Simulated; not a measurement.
# Cu4Cl4O2, PBE: a self-consistent calculation at fixed positions

Program: an electronic-structure code (development build), plane waves with its own PAW datasets. The cell is strained, with displaced atoms. It was generated, and needn't be a real material.

## Input

Lengths are in Å, energies in eV and positions fractional. Keys for the starting density, mixing and convergence are left out.

```yaml
crystal:
  lattice:
    - [-3.830342, 4.858609, -0.060621]
    - [3.748632, -0.124866, 4.850723]
    - [3.544376, 4.636046, 0.033741]
  atoms:
    - { symbol: Cu, position: [0.505538, 0.002538, 0.494412] }
    - { symbol: Cu, position: [0.510439, 0.994297, 0.994929] }
    - { symbol: Cu, position: [0.010099, 0.503676, 0.492228] }
    - { symbol: Cu, position: [0.507768, 0.492845, 0.505044] }
    - { symbol: Cl, position: [0.312263, 0.645832, 0.923664] }
    - { symbol: Cl, position: [0.945207, 0.864024, 0.324627] }
    - { symbol: Cl, position: [0.664178, 0.354309, 0.071912] }
    - { symbol: Cl, position: [0.081238, 0.154622, 0.680748] }
    - { symbol: O, position: [0.63317, 0.24341, 0.628223] }
    - { symbol: O, position: [0.364485, 0.750157, 0.368802] }
kpoints:
  mp_grid: { grid: [4, 4, 4], shift: [0.0, 0.5, 0.5] }
magnetization:
  spin_polarized: false
scf:
  occupations: { method: fermi_dirac }
  lower_state_search: "off"
hamiltonian:
  pseudopotentials: { kind: paw }
  xc: pbe
basis:
  ecutwfc: 420
```

## Result

- Free energy: -31953.2718 eV per cell, -3195.3272 eV per atom (its zero depends on the PAW datasets)
- Energy extrapolated to zero smearing: -31953.1440 eV per cell
- Valence electrons: 116
- k-points at the start of the run: 32
- Spin: not polarised

Electrons near each atom are the smooth valence density's integral over a sphere (radii in Å: Cu 1.40, Cl 1.28, O 0.95). The spheres may overlap, only waves up to 11 Å⁻¹ are summed, and the values aren't ionic charges.

| Atom | Electrons |
|---|---|
| Cu 1 | 18.99 |
| Cu 2 | 19.20 |
| Cu 3 | 18.98 |
| Cu 4 | 18.61 |
| Cl 5 | 6.27 |
| Cl 6 | 6.22 |
| Cl 7 | 6.25 |
| Cl 8 | 6.24 |
| O 9 | 5.69 |
| O 10 | 5.69 |

Long-wave Fourier components of the smooth valence density, as its integral over the cell times exp(-iG·r), in electrons:

| h k l | d, Å | Re | Im |
|---|---|---|---|
| 1 -1 0 | 5.139 | -37.2 | 0.62 |
| 1 0 0 | 5.032 | -36.0 | 0.19 |
| 0 1 1 | 4.908 | 36.4 | 1.20 |
| 0 0 1 | 4.837 | -36.1 | -0.20 |
| 0 1 0 | 4.802 | 0.25 | -0.41 |
| 1 0 1 | 4.741 | -1.22 | -0.52 |
| 1 -1 -1 | 3.682 | 1.00 | 0.80 |
| 1 -1 1 | 3.381 | -3.47 | 2.99 |
| 1 1 1 | 3.366 | 3.19 | -1.10 |
| 2 -1 0 | 2.996 | 22.5 | 0.58 |
| 1 -2 -1 | 2.958 | 2.38 | 2.29 |
| 1 0 -1 | 2.887 | -1.60 | 1.73 |
| 1 -2 0 | 2.852 | -15.2 | 4.02 |
| 2 -1 1 | 2.849 | 25.4 | -3.57 |

This state isn't known to be the ground state.
